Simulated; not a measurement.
# RbAg2GaS4, LDA: a self-consistent calculation at fixed positions

Program: an electronic-structure code (development build), plane waves with its own PAW datasets. The cell is a known structure type with other elements put in, at an estimated volume. It was generated, and needn't be a real material.

## Input

Lengths are in Å, energies in eV and positions fractional. Keys for the starting density, mixing and convergence are left out.

```yaml
crystal:
  lattice:
    - [-3.391411, 3.391411, 4.168051]
    - [3.391411, -3.391411, 4.168051]
    - [3.391411, 3.391411, -4.168051]
  atoms:
    - { symbol: Rb, position: [0.5, 0.5, 0.0] }
    - { symbol: Ag, position: [0.75, 0.25, 0.5] }
    - { symbol: Ag, position: [0.25, 0.75, 0.5] }
    - { symbol: Ga, position: [0.0, 0.0, 0.0] }
    - { symbol: S, position: [0.32111, 0.32111, 0.36262] }
    - { symbol: S, position: [0.67889, 0.04151, 0.0] }
    - { symbol: S, position: [0.95849, 0.95849, 0.63738] }
    - { symbol: S, position: [0.04151, 0.67889, 0.0] }
kpoints:
  mp_grid: { grid: [4, 4, 4], shift: [0.5, 0.5, 0.5] }
magnetization:
  spin_polarized: false
scf:
  occupations: { method: fermi_dirac }
  lower_state_search: "off"
hamiltonian:
  pseudopotentials: { kind: paw }
  xc: lda
basis:
  ecutwfc: 420
```

## Result

- Free energy: -25274.1577 eV per cell, -3159.2697 eV per atom (its zero depends on the PAW datasets)
- Energy extrapolated to zero smearing: -25274.0699 eV per cell
- Valence electrons: 84
- k-points at the start of the run: 11
- Spin: not polarised

Electrons near each atom are the smooth valence density's integral over a sphere (radii in Å: Rb 1.40, Ag 1.40, Ga 1.40, S 1.32). The spheres may overlap, only waves up to 11 Å⁻¹ are summed, and the values aren't ionic charges.

| Atom | Electrons |
|---|---|
| Rb 1 | 7.49 |
| Ag 2 | 17.86 |
| Ag 3 | 17.86 |
| Ga 4 | 13.22 |
| S 5 | 5.34 |
| S 6 | 5.34 |
| S 7 | 5.34 |
| S 8 | 5.34 |

Long-wave Fourier components of the smooth valence density, as its integral over the cell times exp(-iG·r), in electrons:

| h k l | d, Å | Re | Im |
|---|---|---|---|
| 0 1 -1 | 5.261 | 9.44 | 0.00 |
| 1 0 0 | 5.261 | 9.44 | 0.00 |
| 0 1 0 | 5.261 | 9.44 | 0.00 |
| 1 0 -1 | 5.261 | 9.44 | 0.00 |
| 0 0 1 | 4.796 | -11.4 | 0.00 |
| 1 -1 0 | 4.796 | -11.4 | 0.00 |
| 1 1 -1 | 4.168 | -16.9 | 0.00 |
| 1 -1 1 | 3.391 | 33.5 | 0.00 |
| 1 -1 -1 | 3.391 | 33.5 | 0.00 |
| 0 2 -1 | 3.146 | 39.3 | -9.15 |
| 1 1 0 | 3.146 | 39.3 | 9.15 |
| 1 1 -2 | 3.146 | 39.3 | 9.15 |
| 2 0 -1 | 3.146 | 39.3 | -9.15 |
| 0 1 1 | 2.850 | 3.33 | 5.06 |

This state isn't known to be the ground state.
